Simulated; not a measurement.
# Cs2S4Ag6, r2SCAN: a self-consistent calculation at fixed positions

Program: an electronic-structure code (development build), plane waves with its own PAW datasets. The cell is a slab in vacuum. It was generated, and needn't be a real material.

## Input

Lengths are in Å, energies in eV and positions fractional. Keys for the starting density, mixing and convergence are left out.

```yaml
crystal:
  lattice:
    - [10.531036, 0.0, 0.0]
    - [0.084114, -9.762721, 0.0]
    - [0.0, 0.0, 18.67021493]
  atoms:
    - { symbol: Cs, position: [0.403267, 0.850877, 0.49978985] }
    - { symbol: Cs, position: [0.811688, 0.987946, 0.49959724] }
    - { symbol: S, position: [0.590322, 0.172451, 0.53763639] }
    - { symbol: S, position: [0.696255, 0.659092, 0.466086] }
    - { symbol: Ag, position: [0.331448, 0.246121, 0.50617037] }
    - { symbol: Ag, position: [0.926344, 0.561283, 0.48902342] }
    - { symbol: Ag, position: [0.527064, 0.493677, 0.49685503] }
    - { symbol: Ag, position: [0.757919, 0.357149, 0.49178685] }
    - { symbol: Ag, position: [0.232221, 0.551354, 0.48243151] }
    - { symbol: Ag, position: [0.038806, 0.283763, 0.51409911] }
    - { symbol: S, position: [0.07894, 0.723962, 0.4552706] }
    - { symbol: S, position: [0.164571, 0.057977, 0.5447294] }
kpoints:
  mp_grid: { grid: [2, 2, 1], shift: [0.5, 0.0, 0.0] }
magnetization:
  spin_polarized: false
scf:
  occupations: { method: fermi_dirac }
  lower_state_search: "off"
hamiltonian:
  pseudopotentials: { kind: paw }
  xc: r2scan
efield:
  axis: 3
  dipole_correction: true
basis:
  ecutwfc: 500
```

## Result

- Free energy: -60616.2244 eV per cell, -5051.3520 eV per atom (its zero depends on the PAW datasets)
- Energy extrapolated to zero smearing: -60616.1451 eV per cell
- Valence electrons: 156
- k-points at the start of the run: 2
- Spin: not polarised

Electrons near each atom are the smooth valence density's integral over a sphere (radii in Å: Cs 1.40, S 1.32, Ag 1.40). The spheres may overlap, only waves up to 11 Å⁻¹ are summed, and the values aren't ionic charges.

| Atom | Electrons |
|---|---|
| Cs 1 | 6.68 |
| Cs 2 | 6.69 |
| S 3 | 5.09 |
| S 4 | 5.14 |
| Ag 5 | 17.83 |
| Ag 6 | 18.03 |
| Ag 7 | 17.92 |
| Ag 8 | 17.93 |
| Ag 9 | 17.94 |
| Ag 10 | 17.85 |
| S 11 | 5.23 |
| S 12 | 5.07 |

Long-wave Fourier components of the smooth valence density, as its integral over the cell times exp(-iG·r), in electrons:

| h k l | d, Å | Re | Im |
|---|---|---|---|
| 0 0 1 | 18.670 | -152 | -2.18 |
| 1 0 0 | 10.531 | 7.84 | -5.34 |
| 0 1 0 | 9.763 | -50.5 | -28.0 |
| 0 0 2 | 9.335 | 143 | 4.22 |
| 1 0 1 | 9.172 | -5.93 | 3.99 |
| 1 0 -1 | 9.172 | -9.15 | 6.30 |
| 0 1 1 | 8.651 | 57.1 | 34.6 |
| 0 1 -1 | 8.651 | 43.1 | 21.2 |
| 1 1 0 | 7.190 | -4.68 | -5.05 |
| 1 -1 0 | 7.129 | -2.42 | -5.69 |
| 1 0 2 | 6.986 | 3.72 | -2.56 |
| 1 0 -2 | 6.986 | 9.68 | -6.64 |
| 0 1 2 | 6.747 | -61.9 | -39.9 |
| 0 1 -2 | 6.747 | -36.2 | -15.1 |

This state isn't known to be the ground state.
